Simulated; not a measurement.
# MgSnNi2, HSE06: a self-consistent calculation at fixed positions

Program: an electronic-structure code (development build), plane waves with its own PAW datasets. The cell matches entry 1522736 of the Crystallography Open Database, at 1.017 times its volume per atom.

## Input

Lengths are in Å, energies in eV and positions fractional. Keys for the starting density, mixing and convergence are left out.

```yaml
crystal:
  lattice:
    - [0.0, 3.065562, 3.065562]
    - [3.065562, 0.0, 3.065562]
    - [3.065562, 3.065562, 0.0]
  atoms:
    - { symbol: Mg, position: [0.5, 0.5, 0.5] }
    - { symbol: Sn, position: [0.0, 0.0, 0.0] }
    - { symbol: Ni, position: [0.25, 0.25, 0.25], spin: 2.0 }
    - { symbol: Ni, position: [0.75, 0.75, 0.75], spin: 2.0 }
kpoints:
  mp_grid: { grid: [5, 5, 5], shift: [0, 0, 0] }
magnetization:
  spin_polarized: true
scf:
  occupations: { method: fermi_dirac, width: 0.0342 }
hamiltonian:
  pseudopotentials: { kind: paw }
  xc: hse06
basis:
  ecutwfc: 420
```

## Result

- Free energy: -19629.0723 eV per cell, -4907.2681 eV per atom (its zero depends on the PAW datasets)
- Energy extrapolated to zero smearing: -19629.0680 eV per cell
- Valence electrons: 60
- k-points at the start of the run: 10
- Spin: collinear
- Total spin moment of the cell: about 0.1 μB

Electrons near each atom are the smooth valence density's integral over a sphere (radii in Å: Mg 1.40, Sn 1.40, Ni 1.38). The spheres may overlap, only waves up to 11 Å⁻¹ are summed, and the values aren't ionic charges. The spin moments are the program's own, from other spheres that don't overlap.

| Atom | Electrons | Spin moment, μB |
|---|---|---|
| Mg 1 | 9.30 | 0.00 |
| Sn 2 | 12.50 | 0.00 |
| Ni 3 | 17.72 | 0.02 |
| Ni 4 | 17.72 | 0.02 |

Long-wave Fourier components of the smooth valence density, as its integral over the cell times exp(-iG·r), in electrons:

| h k l | d, Å | Re | Im |
|---|---|---|---|
| 0 0 1 | 3.540 | 1.64 | 0.00 |
| 0 1 0 | 3.540 | 1.64 | 0.00 |
| 1 0 0 | 3.540 | 1.64 | 0.00 |
| 1 1 1 | 3.540 | 1.64 | 0.00 |
| 0 1 1 | 3.066 | -12.2 | 0.00 |
| 1 0 1 | 3.066 | -12.2 | 0.00 |
| 1 1 0 | 3.066 | -12.2 | 0.00 |
| 0 1 -1 | 2.168 | 34.3 | 0.00 |
| 1 0 -1 | 2.168 | 34.3 | 0.00 |
| 1 1 2 | 2.168 | 34.3 | 0.00 |
| 1 2 1 | 2.168 | 34.3 | 0.00 |
| 1 -1 0 | 2.168 | 34.3 | 0.00 |
| 2 1 1 | 2.168 | 34.3 | 0.00 |
| 1 1 -1 | 1.849 | -0.79 | 0.00 |

This state isn't known to be the ground state.
